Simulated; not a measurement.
# Sr8S7, PBE: a self-consistent calculation at fixed positions

Program: an electronic-structure code (development build), plane waves with its own PAW datasets. The cell is a crystal's, with a point defect. It was generated, and needn't be a real material.

## Input

Lengths are in Å, energies in eV and positions fractional. Keys for the starting density, mixing and convergence are left out.

```yaml
crystal:
  lattice:
    - [0.0, 6.01372678, 6.01372678]
    - [6.01372678, 0.0, 6.01372678]
    - [6.01372678, 6.01372678, 0.0]
  atoms:
    - { symbol: Sr, position: [0.0, 0.0, 0.0] }
    - { symbol: Sr, position: [0.997423856, 0.997423856, 0.502576144], spin: 0.1667 }
    - { symbol: Sr, position: [0.997423856, 0.502576144, 0.997423856], spin: 0.1667 }
    - { symbol: Sr, position: [0.997423856, 0.502576144, 0.502576144], spin: 0.1667 }
    - { symbol: Sr, position: [0.502576144, 0.997423856, 0.997423856], spin: 0.1667 }
    - { symbol: Sr, position: [0.502576144, 0.997423856, 0.502576144], spin: 0.1667 }
    - { symbol: Sr, position: [0.502576144, 0.502576144, 0.997423856], spin: 0.1667 }
    - { symbol: Sr, position: [0.5, 0.5, 0.5] }
    - { symbol: S, position: [0.25, 0.25, 0.25] }
    - { symbol: S, position: [0.25, 0.25, 0.75] }
    - { symbol: S, position: [0.25, 0.75, 0.25] }
    - { symbol: S, position: [0.25, 0.75, 0.75] }
    - { symbol: S, position: [0.75, 0.25, 0.25] }
    - { symbol: S, position: [0.75, 0.25, 0.75] }
    - { symbol: S, position: [0.75, 0.75, 0.25] }
kpoints:
  mp_grid: { grid: [3, 3, 3], shift: [0.0, 0.0, 0.0] }
magnetization:
  spin_polarized: true
scf:
  occupations: { method: fermi_dirac, width: 0.0237 }
hamiltonian:
  pseudopotentials: { kind: paw }
  xc: pbe
basis:
  ecutwfc: 420
total_charge: 1
```

## Result

- Free energy: -34705.6241 eV per cell, -2313.7083 eV per atom (its zero depends on the PAW datasets)
- Energy extrapolated to zero smearing: -34705.6241 eV per cell
- Valence electrons: 121
- k-points at the start of the run: 4
- Spin: collinear
- Total spin moment of the cell: about 1.0 μB

Electrons near each atom are the smooth valence density's integral over a sphere (radii in Å: Sr 1.40, S 1.32). The spheres may overlap, only waves up to 11 Å⁻¹ are summed, and the values aren't ionic charges. The spin moments are the program's own, from other spheres that don't overlap.

| Atom | Electrons | Spin moment, μB |
|---|---|---|
| Sr 1 | 8.03 | 0.00 |
| Sr 2 | 8.01 | 0.02 |
| Sr 3 | 8.01 | 0.02 |
| Sr 4 | 8.01 | 0.02 |
| Sr 5 | 8.01 | 0.02 |
| Sr 6 | 8.01 | 0.02 |
| Sr 7 | 8.01 | 0.02 |
| Sr 8 | 8.03 | 0.00 |
| S 9 | 5.32 | 0.01 |
| S 10 | 5.35 | 0.01 |
| S 11 | 5.35 | 0.01 |
| S 12 | 5.35 | 0.01 |
| S 13 | 5.35 | 0.01 |
| S 14 | 5.35 | 0.01 |
| S 15 | 5.35 | 0.01 |

Long-wave Fourier components of the smooth valence density, as its integral over the cell times exp(-iG·r), in electrons:

| h k l | d, Å | Re | Im |
|---|---|---|---|
| 0 0 1 | 6.944 | 0.00 | -4.63 |
| 0 1 0 | 6.944 | 0.00 | -4.63 |
| 1 0 0 | 6.944 | 0.00 | -4.63 |
| 1 1 1 | 6.944 | 0.00 | 4.63 |
| 0 1 1 | 6.014 | 5.21 | 0.00 |
| 1 0 1 | 6.014 | 5.21 | 0.00 |
| 1 1 0 | 6.014 | 5.21 | 0.00 |
| 0 1 -1 | 4.252 | -4.14 | 0.00 |
| 1 0 -1 | 4.252 | -4.14 | 0.00 |
| 1 1 2 | 4.252 | -4.14 | 0.00 |
| 1 2 1 | 4.252 | -4.14 | 0.00 |
| 1 -1 0 | 4.252 | -4.14 | 0.00 |
| 2 1 1 | 4.252 | -4.14 | 0.00 |
| 0 1 2 | 3.626 | 0.00 | 3.69 |

This state isn't known to be the ground state.
